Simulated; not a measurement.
# ScAs8Fe4, PBEsol: a self-consistent calculation at fixed positions

Program: an electronic-structure code (development build), plane waves with its own PAW datasets. The cell is a known structure type with other elements put in, at an estimated volume. It was generated, and needn't be a real material.

## Input

Lengths are in Å, energies in eV and positions fractional. Keys for the starting density, mixing and convergence are left out.

```yaml
crystal:
  lattice:
    - [0.0, 0.0, 5.420551]
    - [4.688405, -4.688405, 2.710276]
    - [4.688405, 4.688405, -2.710276]
  atoms:
    - { symbol: Sc, position: [0.0, 0.0, 0.0] }
    - { symbol: As, position: [0.5, 0.7807, 0.7807] }
    - { symbol: As, position: [0.2807, 0.2193, 0.7807] }
    - { symbol: As, position: [0.5, 0.2193, 0.2193] }
    - { symbol: As, position: [0.7193, 0.7807, 0.2193] }
    - { symbol: As, position: [0.0, 0.34049, 0.34049] }
    - { symbol: As, position: [0.34049, 0.65951, 0.34049] }
    - { symbol: As, position: [0.0, 0.65951, 0.65951] }
    - { symbol: As, position: [0.65951, 0.34049, 0.65951] }
    - { symbol: Fe, position: [0.5, 0.0, 0.5] }
    - { symbol: Fe, position: [0.5, 0.5, 0.0] }
    - { symbol: Fe, position: [0.0, 0.0, 0.5] }
    - { symbol: Fe, position: [0.0, 0.5, 0.0] }
kpoints:
  mp_grid: { grid: [4, 3, 3], shift: [0.5, 0.5, 0.5] }
magnetization:
  spin_polarized: false
scf:
  occupations: { method: fermi_dirac }
  lower_state_search: "off"
hamiltonian:
  pseudopotentials: { kind: paw }
  xc: pbesol
basis:
  ecutwfc: 420
```

## Result

- Free energy: -58406.2692 eV per cell, -4492.7899 eV per atom (its zero depends on the PAW datasets)
- Energy extrapolated to zero smearing: -58405.9386 eV per cell
- Valence electrons: 195
- k-points at the start of the run: 12
- Spin: not polarised

Electrons near each atom are the smooth valence density's integral over a sphere (radii in Å: Sc 1.40, As 1.40, Fe 1.40). The spheres may overlap, only waves up to 11 Å⁻¹ are summed, and the values aren't ionic charges.

| Atom | Electrons |
|---|---|
| Sc 1 | 9.22 |
| As 2 | 13.87 |
| As 3 | 13.87 |
| As 4 | 13.87 |
| As 5 | 13.87 |
| As 6 | 13.78 |
| As 7 | 13.78 |
| As 8 | 13.78 |
| As 9 | 13.78 |
| Fe 10 | 15.44 |
| Fe 11 | 15.44 |
| Fe 12 | 15.44 |
| Fe 13 | 15.44 |

Long-wave Fourier components of the smooth valence density, as its integral over the cell times exp(-iG·r), in electrons:

| h k l | d, Å | Re | Im |
|---|---|---|---|
| 0 0 1 | 6.630 | -9.38 | 0.00 |
| 0 1 0 | 6.630 | -9.38 | 0.00 |
| 1 0 -1 | 4.693 | -9.81 | 0.00 |
| 1 1 -1 | 4.693 | -9.82 | 0.00 |
| 1 0 0 | 4.693 | -9.81 | 0.00 |
| 1 1 0 | 4.693 | -9.81 | 0.00 |
| 0 1 -1 | 4.688 | -30.5 | 0.00 |
| 0 1 1 | 4.688 | -30.5 | 0.00 |
| 1 1 -2 | 3.317 | 1.93 | 0.00 |
| 1 0 -2 | 3.317 | 1.93 | 0.00 |
| 1 2 -1 | 3.317 | 1.93 | 0.00 |
| 1 0 1 | 3.317 | 1.93 | 0.00 |
| 1 1 1 | 3.317 | 1.93 | 0.00 |
| 1 2 0 | 3.317 | 1.93 | 0.00 |

This state isn't known to be the ground state.
